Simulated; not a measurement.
# Te2SbAg, r2SCAN: a self-consistent calculation at fixed positions

Program: an electronic-structure code (development build), plane waves with its own PAW datasets. The cell is a known structure type with other elements put in, then strained and with its atoms displaced. It was generated, and needn't be a real material.

## Input

Lengths are in Å, energies in eV and positions fractional. Keys for the starting density, mixing and convergence are left out.

```yaml
crystal:
  lattice:
    - [2.090549, 3.601037, -0.020116]
    - [-2.074116, 3.591549, -0.002214]
    - [-0.036903, -2.420156, 7.368549]
  atoms:
    - { symbol: Te, position: [0.26927, 0.245198, 0.726296] }
    - { symbol: Te, position: [0.71949, 0.792982, 0.246661] }
    - { symbol: Sb, position: [0.509042, 0.501421, 0.508556] }
    - { symbol: Ag, position: [0.03127, 0.989537, 0.005725] }
kpoints:
  mp_grid: { grid: [5, 5, 3], shift: [0.0, 0.5, 0.5] }
magnetization:
  spin_polarized: false
scf:
  occupations: { method: fermi_dirac }
  lower_state_search: "off"
hamiltonian:
  pseudopotentials: { kind: paw }
  xc: r2scan
basis:
  ecutwfc: 500
```

## Result

- Free energy: -28092.7285 eV per cell, -7023.1821 eV per atom (its zero depends on the PAW datasets)
- Energy extrapolated to zero smearing: -28092.7152 eV per cell
- Valence electrons: 66
- k-points at the start of the run: 38
- Spin: not polarised

Electrons near each atom are the smooth valence density's integral over a sphere (radii in Å: Te 1.40, Sb 1.40, Ag 1.40). The spheres may overlap, only waves up to 11 Å⁻¹ are summed, and the values aren't ionic charges.

| Atom | Electrons |
|---|---|
| Te 1 | 14.16 |
| Te 2 | 14.12 |
| Sb 3 | 13.02 |
| Ag 4 | 17.92 |

Long-wave Fourier components of the smooth valence density, as the integral over the cell of the density times exp(-iG·r), in electrons:

| h k l | d, Å | Re | Im |
|---|---|---|---|
| 0 0 1 | 7.361 | 2.37 | -0.12 |
| 0 0 2 | 3.680 | 2.96 | -5.80 |
| 1 0 0 | 3.558 | 0.48 | -2.32 |
| 1 1 -1 | 3.553 | 5.49 | -1.43 |
| 0 1 0 | 3.553 | 7.22 | 0.67 |
| 1 0 -1 | 3.443 | 3.00 | -1.24 |
| 0 1 -1 | 3.416 | 3.08 | 6.05 |
| 1 1 0 | 3.413 | 2.58 | -0.67 |
| 1 1 -2 | 3.022 | 39.7 | -5.09 |
| 0 1 1 | 3.020 | 40.0 | -0.83 |
| 1 0 1 | 3.008 | 39.7 | -1.67 |
| 1 0 -2 | 2.810 | 8.54 | -2.59 |
| 0 1 -2 | 2.783 | 3.25 | 0.96 |
| 1 1 1 | 2.780 | 4.60 | -1.00 |

This state isn't known to be the ground state.
